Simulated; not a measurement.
# O4Ta4N4, a composed functional: a self-consistent calculation at fixed positions

Program: an electronic-structure code (development build), plane waves with its own PAW datasets. The cell matches entry 1525454 of the Crystallography Open Database, at 0.999 times its volume per atom.

## Input

Lengths are in Å, energies in eV and positions fractional. Keys for the starting density, mixing and convergence are left out.

```yaml
crystal:
  lattice:
    - [4.96547979, 0.0, 0.0]
    - [0.0, 5.03444478, 0.0]
    - [-0.86069316, 0.0, 5.11039623]
  atoms:
    - { symbol: O, position: [0.065, 0.3331, 0.3439] }
    - { symbol: O, position: [0.935, 0.8331, 0.1561] }
    - { symbol: O, position: [0.935, 0.6669, 0.6561] }
    - { symbol: O, position: [0.065, 0.1669, 0.8439] }
    - { symbol: Ta, position: [0.2921, 0.044, 0.215] }
    - { symbol: Ta, position: [0.7079, 0.544, 0.285] }
    - { symbol: Ta, position: [0.7079, 0.956, 0.785] }
    - { symbol: Ta, position: [0.2921, 0.456, 0.715] }
    - { symbol: "N", position: [0.4425, 0.7529, 0.4819] }
    - { symbol: "N", position: [0.5575, 0.2529, 0.0181] }
    - { symbol: "N", position: [0.5575, 0.2471, 0.5181] }
    - { symbol: "N", position: [0.4425, 0.7471, 0.9819] }
kpoints:
  mp_grid: { grid: [4, 4, 4], shift: [0.5, 0.5, 0.5] }
magnetization:
  spin_polarized: false
scf:
  occupations: { method: fermi_dirac, width: 0.0417 }
  lower_state_search: "off"
hamiltonian:
  pseudopotentials: { kind: paw }
  xc: { exchange: slater, correlation: pbe }
basis:
  ecutwfc: 420
```

## Result

- Free energy: -42065.7220 eV per cell, -3505.4768 eV per atom (its zero depends on the PAW datasets)
- Energy extrapolated to zero smearing: -42065.7220 eV per cell
- Valence electrons: 96
- k-points at the start of the run: 16
- Spin: not polarised

Electrons near each atom are the smooth valence density's integral over a sphere (radii in Å: O 0.95, Ta 1.40, N 1.02). The spheres may overlap, only waves up to 11 Å⁻¹ are summed, and the values aren't ionic charges.

| Atom | Electrons |
|---|---|
| O 1 | 5.73 |
| O 2 | 5.73 |
| O 3 | 5.73 |
| O 4 | 5.73 |
| Ta 5 | 11.74 |
| Ta 6 | 11.74 |
| Ta 7 | 11.74 |
| Ta 8 | 11.74 |
| N 9 | 5.06 |
| N 10 | 5.06 |
| N 11 | 5.06 |
| N 12 | 5.06 |

Long-wave Fourier components of the smooth valence density, as its integral over the cell times exp(-iG·r), in electrons:

| h k l | d, Å | Re | Im |
|---|---|---|---|
| 1 0 0 | 4.896 | -6.68 | 0.00 |
| 0 1 1 | 3.586 | 11.6 | 0.00 |
| 0 1 -1 | 3.586 | 11.6 | 0.00 |
| 1 1 0 | 3.510 | -9.11 | 0.00 |
| 1 -1 0 | 3.510 | 9.11 | 0.00 |
| 1 1 -1 | 3.069 | 24.3 | 0.00 |
| 1 -1 -1 | 3.069 | 24.3 | 0.00 |
| 1 1 1 | 2.745 | -15.0 | 0.00 |
| 1 -1 1 | 2.745 | -15.0 | 0.00 |
| 0 0 2 | 2.555 | -13.6 | 0.00 |
| 0 2 0 | 2.517 | -2.04 | 0.00 |
| 2 0 0 | 2.448 | 1.77 | 0.00 |
| 1 0 -2 | 2.437 | -9.22 | 0.00 |
| 0 1 2 | 2.279 | 6.91 | 0.00 |

This state isn't known to be the ground state.
